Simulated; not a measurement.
# Zr6S8, a composed functional: a self-consistent calculation at fixed positions

Program: an electronic-structure code (development build), plane waves with its own PAW datasets. The system is an isolated atom, molecule or cluster in a periodic box.

## Input

Lengths are in Å, energies in eV and positions fractional. Keys for the starting density, mixing and convergence are left out.

```yaml
crystal:
  lattice:
    - [13.894056, 0.0, 0.0]
    - [0.0, 14.705993, 0.0]
    - [0.0, 0.0, 11.976237]
  atoms:
    - { symbol: Zr, position: [0.548368261, 0.508445721, 0.50622816] }
    - { symbol: S, position: [0.447211936, 0.386904236, 0.49906833] }
    - { symbol: S, position: [0.603772301, 0.468931297, 0.310185324] }
    - { symbol: Zr, position: [0.553447523, 0.28257441, 0.560097744] }
    - { symbol: S, position: [0.49625674, 0.545956372, 0.689814676] }
    - { symbol: S, position: [0.436115327, 0.617641919, 0.423915463] }
    - { symbol: S, position: [0.672322381, 0.641645896, 0.514175012] }
    - { symbol: S, position: [0.677598816, 0.412880491, 0.581605573] }
    - { symbol: Zr, position: [0.376339269, 0.645337792, 0.618590664] }
    - { symbol: Zr, position: [0.546967762, 0.747391886, 0.432612841] }
    - { symbol: Zr, position: [0.73263005, 0.368685085, 0.397782292] }
    - { symbol: S, position: [0.624809078, 0.252608114, 0.377956795] }
    - { symbol: S, position: [0.26736995, 0.519557353, 0.59834795] }
    - { symbol: Zr, position: [0.385317197, 0.408837564, 0.680956413] }
kpoints:
  mp_grid: { grid: [1, 1, 1], shift: [0.0, 0.0, 0.0] }
magnetization:
  spin_polarized: false
scf:
  occupations: { method: gaussian, width: 0.0183 }
  lower_state_search: "off"
hamiltonian:
  pseudopotentials: { kind: paw }
  xc: { exchange: pbe, correlation: vwn5 }
basis:
  ecutwfc: 420
```

## Result

- Free energy: -32732.0439 eV per cell, -2338.0031 eV per atom (its zero depends on the PAW datasets)
- Energy extrapolated to zero smearing: -32732.0357 eV per cell
- Valence electrons: 120
- k-points at the start of the run: 1
- Spin: not polarised

Electrons near each atom are the smooth valence density's integral over a sphere (radii in Å: Zr 1.40, S 1.32). The spheres may overlap, only waves up to 11 Å⁻¹ are summed, and the values aren't ionic charges.

| Atom | Electrons |
|---|---|
| Zr 1 | 10.45 |
| S 2 | 5.83 |
| S 3 | 5.30 |
| Zr 4 | 10.23 |
| S 5 | 5.59 |
| S 6 | 5.52 |
| S 7 | 5.27 |
| S 8 | 5.50 |
| Zr 9 | 10.14 |
| Zr 10 | 9.91 |
| Zr 11 | 10.21 |
| S 12 | 5.49 |
| S 13 | 5.38 |
| Zr 14 | 10.11 |

Long-wave Fourier components of the smooth valence density, as its integral over the cell times exp(-iG·r), in electrons:

| h k l | d, Å | Re | Im |
|---|---|---|---|
| 0 1 0 | 14.706 | -73.4 | -7.52 |
| 1 0 0 | 13.894 | -82.3 | 14.4 |
| 0 0 1 | 11.976 | -88.8 | 11.1 |
| 1 1 0 | 10.099 | 62.4 | -2.04 |
| 1 -1 0 | 10.099 | 33.2 | -3.83 |
| 0 1 1 | 9.286 | 51.0 | -9.65 |
| 0 1 -1 | 9.286 | 53.0 | 16.9 |
| 1 0 1 | 9.071 | 83.7 | -23.6 |
| 1 0 -1 | 9.071 | 37.9 | -4.99 |
| 1 1 1 | 7.721 | -63.2 | 10.8 |
| 1 1 -1 | 7.721 | -25.3 | -1.01 |
| 1 -1 1 | 7.721 | -33.6 | 18.0 |
| 1 -1 -1 | 7.721 | -11.0 | -10.3 |
| 0 2 0 | 7.353 | 3.50 | 9.41 |

This state isn't known to be the ground state.
